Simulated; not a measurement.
# ScNiSb, HSE06: a self-consistent calculation at fixed positions

Program: an electronic-structure code (development build), plane waves with its own PAW datasets. The cell is a known structure type with other elements put in, at an estimated volume. It was generated, and needn't be a real material.

## Input

Lengths are in Å, energies in eV and positions fractional. Keys for the starting density, mixing and convergence are left out.

```yaml
crystal:
  lattice:
    - [0.0, 3.045014, 3.045014]
    - [3.045014, 0.0, 3.045014]
    - [3.045014, 3.045014, 0.0]
  atoms:
    - { symbol: Sc, position: [0.5, 0.5, 0.5] }
    - { symbol: Ni, position: [0.25, 0.25, 0.25] }
    - { symbol: Sb, position: [0.0, 0.0, 0.0] }
kpoints:
  mp_grid: { grid: [3, 3, 3], shift: [0, 0, 0] }
magnetization:
  spin_polarized: false
scf:
  occupations: { method: fermi_dirac }
hamiltonian:
  pseudopotentials: { kind: paw }
  xc: hse06
basis:
  ecutwfc: 420
```

## Result

The hybrid ran on the mesh above. Its free energy and density were then corrected to a 5×5×5 mesh, by adding the change that a PBE run showed between the two meshes.

- Free energy: -14465.4845 eV per cell, -4821.8282 eV per atom (its zero depends on the PAW datasets)
- Valence electrons: 44
- k-points at the start of the run: 4
- Spin: not polarised

Electrons near each atom are the smooth valence density's integral over a sphere (radii in Å: Sc 1.40, Ni 1.38, Sb 1.40). The spheres may overlap, only waves up to 11 Å⁻¹ are summed, and the values aren't ionic charges.

| Atom | Electrons |
|---|---|
| Sc 1 | 9.61 |
| Ni 2 | 17.97 |
| Sb 3 | 13.36 |

Long-wave Fourier components of the smooth valence density, as its integral over the cell times exp(-iG·r), in electrons:

| h k l | d, Å | Re | Im |
|---|---|---|---|
| 0 1 0 | 3.516 | 2.95 | -14.7 |
| 1 0 0 | 3.516 | 2.95 | -14.7 |
| 0 0 1 | 3.516 | 2.95 | -14.7 |
| 1 1 1 | 3.516 | 2.95 | 14.7 |
| 0 1 1 | 3.045 | 1.53 | 0.00 |
| 1 0 1 | 3.045 | 1.53 | 0.00 |
| 1 1 0 | 3.045 | 1.53 | 0.00 |
| 0 1 -1 | 2.153 | 21.9 | 0.00 |
| 1 0 -1 | 2.153 | 21.9 | 0.00 |
| 1 1 2 | 2.153 | 21.9 | 0.00 |
| 1 2 1 | 2.153 | 21.9 | 0.00 |
| 1 -1 0 | 2.153 | 21.9 | 0.00 |
| 2 1 1 | 2.153 | 21.9 | 0.00 |
| 0 2 1 | 1.836 | 1.66 | 9.65 |

This state isn't known to be the ground state.
